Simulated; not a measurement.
# Ge2Cl10, a composed functional: a self-consistent calculation at fixed positions

Program: an electronic-structure code (development build), plane waves with its own PAW datasets. The cell is a known structure type with other elements put in, then strained and with its atoms displaced. It was generated, and needn't be a real material.

## Input

Lengths are in Å, energies in eV and positions fractional. Keys for the starting density, mixing and convergence are left out.

```yaml
crystal:
  lattice:
    - [7.144373, -0.017593, -0.011731]
    - [-3.587422, 6.115379, -0.054399]
    - [-0.012563, -0.074522, 7.619614]
  atoms:
    - { symbol: Ge, position: [0.654415, 0.329851, 0.735121] }
    - { symbol: Ge, position: [0.334098, 0.658024, 0.234436] }
    - { symbol: Cl, position: [0.827122, 0.680608, 0.750046] }
    - { symbol: Cl, position: [0.152741, 0.833902, 0.25106] }
    - { symbol: Cl, position: [0.315695, 0.153036, 0.751631] }
    - { symbol: Cl, position: [0.152647, 0.336332, 0.234588] }
    - { symbol: Cl, position: [0.81856, 0.141793, 0.754294] }
    - { symbol: Cl, position: [0.699733, 0.843935, 0.246224] }
    - { symbol: Cl, position: [0.669334, 0.341006, 0.466001] }
    - { symbol: Cl, position: [0.351926, 0.6812, 0.951506] }
    - { symbol: Cl, position: [0.673903, 0.3389, 0.029093] }
    - { symbol: Cl, position: [0.308273, 0.649671, 0.54887] }
kpoints:
  mp_grid: { grid: [3, 3, 3], shift: [0.5, 0.0, 0.0] }
magnetization:
  spin_polarized: false
scf:
  occupations: { method: cold, width: 0.0481 }
  lower_state_search: "off"
hamiltonian:
  pseudopotentials: { kind: paw }
  xc: { exchange: r2scan, correlation: pbesol }
basis:
  ecutwfc: 500
```

## Result

- Free energy: -19488.3320 eV per cell, -1624.0277 eV per atom (its zero depends on the PAW datasets)
- Energy extrapolated to zero smearing: -19488.3318 eV per cell
- Valence electrons: 98
- k-points at the start of the run: 14
- Spin: not polarised

Electrons near each atom are the smooth valence density's integral over a sphere (radii in Å: Ge 1.40, Cl 1.28). The spheres may overlap, only waves up to 11 Å⁻¹ are summed, and the values aren't ionic charges.

| Atom | Electrons |
|---|---|
| Ge 1 | 13.85 |
| Ge 2 | 13.64 |
| Cl 3 | 6.23 |
| Cl 4 | 6.18 |
| Cl 5 | 6.30 |
| Cl 6 | 6.40 |
| Cl 7 | 6.20 |
| Cl 8 | 6.17 |
| Cl 9 | 6.32 |
| Cl 10 | 6.23 |
| Cl 11 | 6.16 |
| Cl 12 | 6.11 |

Long-wave Fourier components of the smooth valence density, as its integral over the cell times exp(-iG·r), in electrons:

| h k l | d, Å | Re | Im |
|---|---|---|---|
| 0 0 1 | 7.619 | 1.03 | 1.38 |
| 1 -1 0 | 6.180 | -15.4 | 0.11 |
| 1 0 0 | 6.153 | -16.7 | 0.77 |
| 0 1 0 | 6.106 | -17.2 | 0.56 |
| 1 0 -1 | 4.817 | 22.3 | 1.84 |
| 1 -1 1 | 4.816 | 24.6 | 2.73 |
| 0 1 -1 | 4.811 | -22.7 | 0.34 |
| 1 -1 -1 | 4.783 | -23.8 | 3.14 |
| 1 0 1 | 4.757 | -23.8 | -4.43 |
| 0 1 1 | 4.719 | 24.0 | 3.30 |
| 0 0 2 | 3.809 | -31.8 | -4.50 |
| 2 -1 0 | 3.572 | 28.8 | 2.34 |
| 1 -2 0 | 3.544 | 29.0 | -1.85 |
| 1 1 0 | 3.529 | 28.3 | 2.80 |

This state isn't known to be the ground state.
